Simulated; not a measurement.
# Ni4Ta2, a composed functional: a self-consistent calculation at fixed positions

Program: an electronic-structure code (development build), plane waves with its own PAW datasets. The cell is a known structure type with other elements put in, at an estimated volume. It was generated, and needn't be a real material.

## Input

Lengths are in Å, energies in eV and positions fractional. Keys for the starting density, mixing and convergence are left out.

```yaml
crystal:
  lattice:
    - [0.0, 3.219598, 3.219598]
    - [3.219598, 0.0, 3.219598]
    - [3.219598, 3.219598, 0.0]
  atoms:
    - { symbol: Ni, position: [0.625, 0.625, 0.625] }
    - { symbol: Ni, position: [0.125, 0.625, 0.625] }
    - { symbol: Ni, position: [0.625, 0.625, 0.125] }
    - { symbol: Ni, position: [0.625, 0.125, 0.625] }
    - { symbol: Ta, position: [0.0, 0.0, 0.0] }
    - { symbol: Ta, position: [0.25, 0.25, 0.25] }
kpoints:
  mp_grid: { grid: [3, 3, 3], shift: [0, 0, 0] }
magnetization:
  spin_polarized: false
scf:
  occupations: { method: fermi_dirac, width: 0.011 }
hamiltonian:
  pseudopotentials: { kind: paw }
  xc:
    exchange: pbe
    correlation: pbe
    exx: [{ coeff: 0.223, omega: 0.44 }, { coeff: 0.092 }]
basis:
  ecutwfc: 420
```

## Result

The hybrid ran on the mesh above. Its free energy and density were then corrected to a 5×5×5 mesh, by adding the change that a PBE run showed between the two meshes.

- Free energy: -43215.0222 eV per cell, -7202.5037 eV per atom (its zero depends on the PAW datasets)
- Valence electrons: 98
- k-points at the start of the run: 4
- Spin: not polarised

Electrons near each atom are the smooth valence density's integral over a sphere (radii in Å: Ni 1.38, Ta 1.40). The spheres may overlap, only waves up to 11 Å⁻¹ are summed, and the values aren't ionic charges.

| Atom | Electrons |
|---|---|
| Ni 1 | 18.64 |
| Ni 2 | 18.64 |
| Ni 3 | 18.64 |
| Ni 4 | 18.64 |
| Ta 5 | 11.63 |
| Ta 6 | 11.63 |

Long-wave Fourier components of the smooth valence density, as the integral over the cell of the density times exp(-iG·r), in electrons:

| h k l | d, Å | Re | Im |
|---|---|---|---|
| 0 0 1 | 3.718 | -13.0 | 13.0 |
| 0 1 0 | 3.718 | -13.0 | 13.0 |
| 1 0 0 | 3.718 | -13.0 | 13.0 |
| 1 1 1 | 3.718 | -13.0 | -13.0 |
| 1 2 1 | 2.277 | 8.68 | 0.00 |
| 2 1 1 | 2.277 | 8.68 | 0.00 |
| 0 1 -1 | 2.277 | 8.68 | 0.00 |
| 1 0 -1 | 2.277 | 8.68 | 0.00 |
| 1 1 2 | 2.277 | 8.68 | 0.00 |
| 1 -1 0 | 2.277 | 8.68 | 0.00 |
| 0 1 2 | 1.942 | 17.6 | 17.6 |
| 0 2 1 | 1.942 | 17.6 | 17.6 |
| 1 0 2 | 1.942 | 17.6 | 17.6 |
| 1 1 -1 | 1.942 | 17.6 | -17.6 |

This state isn't known to be the ground state. Spin polarisation was switched off, and a magnetic state may lie much lower.
